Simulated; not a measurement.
# Rb2ScCl6, a composed functional: a self-consistent calculation at fixed positions

Program: an electronic-structure code (development build), plane waves with its own PAW datasets. The cell is a known structure type with other elements put in, at an estimated volume, with no exact symmetry. It was generated, and needn't be a real material.

## Input

Lengths are in Å, energies in eV and positions fractional. Keys for the starting density, mixing and convergence are left out.

```yaml
crystal:
  lattice:
    - [-0.18685458, 5.25846573, 4.92482864]
    - [5.15239965, -0.25710618, 4.99507924]
    - [5.07032342, 5.24664011, -0.17502996]
  atoms:
    - { symbol: Rb, position: [0.251829, 0.241401, 0.256714] }
    - { symbol: Rb, position: [0.755943, 0.736208, 0.754087] }
    - { symbol: Sc, position: [0.013453, 0.995883, 0.01366] }
    - { symbol: Cl, position: [0.231995, 0.734667, 0.22941] }
    - { symbol: Cl, position: [0.201683, 0.740875, 0.796509] }
    - { symbol: Cl, position: [0.755266, 0.210312, 0.762307] }
    - { symbol: Cl, position: [0.755745, 0.239655, 0.237666] }
    - { symbol: Cl, position: [0.237101, 0.241677, 0.768458] }
    - { symbol: Cl, position: [0.773177, 0.798041, 0.218459] }
kpoints:
  mp_grid: { grid: [3, 3, 3], shift: [0.0, 0.5, 0.0] }
magnetization:
  spin_polarized: false
scf:
  occupations: { method: fermi_dirac }
  lower_state_search: "off"
hamiltonian:
  pseudopotentials: { kind: paw }
  xc: { exchange: r2scan, correlation: pbe }
basis:
  ecutwfc: 500
```

## Result

- Free energy: -15215.5479 eV per cell, -1690.6164 eV per atom (its zero depends on the PAW datasets)
- Energy extrapolated to zero smearing: -15215.4126 eV per cell
- Valence electrons: 71
- k-points at the start of the run: 14
- Spin: not polarised

Electrons near each atom are the smooth valence density's integral over a sphere (radii in Å: Rb 1.40, Sc 1.40, Cl 1.28). The spheres may overlap, only waves up to 11 Å⁻¹ are summed, and the values aren't ionic charges.

| Atom | Electrons |
|---|---|
| Rb 1 | 7.44 |
| Rb 2 | 7.44 |
| Sc 3 | 9.81 |
| Cl 4 | 6.26 |
| Cl 5 | 6.21 |
| Cl 6 | 6.16 |
| Cl 7 | 6.22 |
| Cl 8 | 6.25 |
| Cl 9 | 6.30 |

Long-wave Fourier components of the smooth valence density, as its integral over the cell times exp(-iG·r), in electrons:

| h k l | d, Å | Re | Im |
|---|---|---|---|
| 0 1 0 | 6.159 | 12.0 | 0.08 |
| 1 0 0 | 6.054 | 13.5 | -0.52 |
| 0 0 1 | 6.045 | 14.3 | -0.85 |
| 1 1 1 | 5.776 | 11.9 | -1.19 |
| 1 0 1 | 5.371 | 6.94 | -1.04 |
| 0 1 1 | 5.199 | 6.77 | 0.82 |
| 1 1 0 | 5.043 | 6.78 | 5.09 |
| 1 -1 0 | 3.836 | 9.03 | -0.43 |
| 0 1 -1 | 3.767 | 9.25 | 3.55 |
| 1 0 -1 | 3.660 | 9.77 | -1.14 |
| 1 1 2 | 3.643 | 9.06 | -4.68 |
| 2 1 1 | 3.591 | 8.85 | -0.99 |
| 1 2 1 | 3.580 | 8.44 | 4.17 |
| 1 -1 1 | 3.296 | 6.41 | -0.86 |

This state isn't known to be the ground state.
